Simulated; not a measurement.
# CdCl2, PBE: a self-consistent calculation at fixed positions

Program: an electronic-structure code (development build), plane waves with its own PAW datasets. The cell is strained, with displaced atoms. It was generated, and needn't be a real material.

## Input

Lengths are in Å, energies in eV and positions fractional. Keys for the starting density, mixing and convergence are left out.

```yaml
crystal:
  lattice:
    - [1.168288, -3.476615, -0.088588]
    - [0.025805, 1.851303, -3.154318]
    - [6.100141, -0.00236, -0.050506]
  atoms:
    - { symbol: Cd, position: [0.986054, 0.002505, 0.007965] }
    - { symbol: Cl, position: [0.496798, 0.76304, 0.751008] }
    - { symbol: Cl, position: [0.481278, 0.247196, 0.250829] }
kpoints:
  mp_grid: { grid: [6, 6, 3], shift: [0.0, 0.5, 0.5] }
magnetization:
  spin_polarized: false
scf:
  occupations: { method: fermi_dirac }
  lower_state_search: "off"
hamiltonian:
  pseudopotentials: { kind: paw }
  xc: pbe
basis:
  ecutwfc: 420
```

## Result

- Free energy: -10416.4972 eV per cell, -3472.1657 eV per atom (its zero depends on the PAW datasets)
- Energy extrapolated to zero smearing: -10416.4972 eV per cell
- Valence electrons: 34
- k-points at the start of the run: 54
- Spin: not polarised

Electrons near each atom are the smooth valence density's integral over a sphere (radii in Å: Cd 1.40, Cl 1.28). The spheres may overlap, only waves up to 11 Å⁻¹ are summed, and the values aren't ionic charges.

| Atom | Electrons |
|---|---|
| Cd 1 | 18.73 |
| Cl 2 | 6.25 |
| Cl 3 | 6.27 |

Long-wave Fourier components of the smooth valence density, as its integral over the cell times exp(-iG·r), in electrons:

| h k l | d, Å | Re | Im |
|---|---|---|---|
| 0 0 1 | 5.677 | 17.5 | -0.86 |
| 1 0 1 | 3.211 | 13.6 | 0.50 |
| 0 1 0 | 3.195 | 14.3 | -0.23 |
| 1 -1 0 | 3.071 | 13.5 | 1.40 |
| 0 1 1 | 3.042 | 6.36 | -0.62 |
| 1 0 0 | 3.038 | 6.34 | 0.69 |
| 1 -1 1 | 2.942 | 6.44 | 0.05 |
| 0 0 2 | 2.838 | 6.47 | -1.23 |
| 1 0 2 | 2.603 | 17.7 | 0.16 |
| 0 1 -1 | 2.583 | 17.5 | 0.27 |
| 1 -1 -1 | 2.511 | 16.8 | 2.36 |
| 0 1 2 | 2.355 | 10.7 | -1.27 |
| 1 0 -1 | 2.345 | 11.1 | 1.53 |
| 1 -1 2 | 2.312 | 10.8 | 0.03 |

This state isn't known to be the ground state.
